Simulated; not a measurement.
# FRh2B2Nd, a composed functional: a self-consistent calculation at fixed positions

Program: an electronic-structure code (development build), plane waves with its own PAW datasets. The cell is a known structure type with other elements put in, then strained and with its atoms displaced. It was generated, and needn't be a real material.

## Input

Lengths are in Å, energies in eV and positions fractional. Keys for the starting density, mixing and convergence are left out.

```yaml
crystal:
  lattice:
    - [-0.00087, 3.895683, -0.028398]
    - [3.747571, -0.00087, -0.026079]
    - [1.907878, 1.985005, -5.170635]
  atoms:
    - { symbol: F, position: [0.998181, 0.982854, 0.006398] }
    - { symbol: Rh, position: [0.715176, 0.273063, 0.537749] }
    - { symbol: Rh, position: [0.229248, 0.693595, 0.512327] }
    - { symbol: B, position: [0.169427, 0.146859, 0.702635] }
    - { symbol: B, position: [0.836067, 0.79073, 0.323168] }
    - { symbol: Nd, position: [0.539997, 0.504414, 0.989344] }
kpoints:
  mp_grid: { grid: [5, 5, 4], shift: [0.0, 0.0, 0.5] }
magnetization:
  spin_polarized: false
scf:
  occupations: { method: gaussian, width: 0.0574 }
  lower_state_search: standard
hamiltonian:
  pseudopotentials: { kind: paw }
  xc: { exchange: r2scan, correlation: pbesol }
basis:
  ecutwfc: 500
```

## Result

- Free energy: -21325.7781 eV per cell, -3554.2963 eV per atom (its zero depends on the PAW datasets)
- Energy extrapolated to zero smearing: -21325.7617 eV per cell
- Valence electrons: 61
- k-points at the start of the run: 50
- Spin: not polarised

Electrons near each atom are the smooth valence density's integral over a sphere (radii in Å: F 0.96, Rh 1.40, B 1.15, Nd 1.40). The spheres may overlap, only waves up to 11 Å⁻¹ are summed, and the values aren't ionic charges.

| Atom | Electrons |
|---|---|
| F 1 | 6.89 |
| Rh 2 | 17.06 |
| Rh 3 | 16.94 |
| B 4 | 3.58 |
| B 5 | 3.35 |
| Nd 6 | 11.61 |

Long-wave Fourier components of the smooth valence density, as its integral over the cell times exp(-iG·r), in electrons:

| h k l | d, Å | Re | Im |
|---|---|---|---|
| 0 0 1 | 5.143 | -13.5 | 5.12 |
| 1 0 1 | 3.661 | -1.03 | 1.12 |
| 1 0 0 | 3.625 | -1.50 | 1.87 |
| 0 1 1 | 3.537 | 7.90 | -0.08 |
| 0 1 0 | 3.506 | -6.76 | 0.47 |
| 1 -1 0 | 2.701 | -5.93 | -3.58 |
| 1 1 1 | 2.700 | -5.87 | -2.90 |
| 1 0 2 | 2.592 | -0.31 | 0.36 |
| 0 0 2 | 2.571 | 25.7 | -5.07 |
| 1 0 -1 | 2.555 | 0.03 | 2.51 |
| 0 1 2 | 2.547 | -9.36 | 1.07 |
| 0 1 -1 | 2.512 | 0.79 | 1.45 |
| 1 1 2 | 2.410 | 25.1 | -1.08 |
| 1 -1 1 | 2.392 | 25.1 | -2.55 |

This state isn't known to be the ground state.
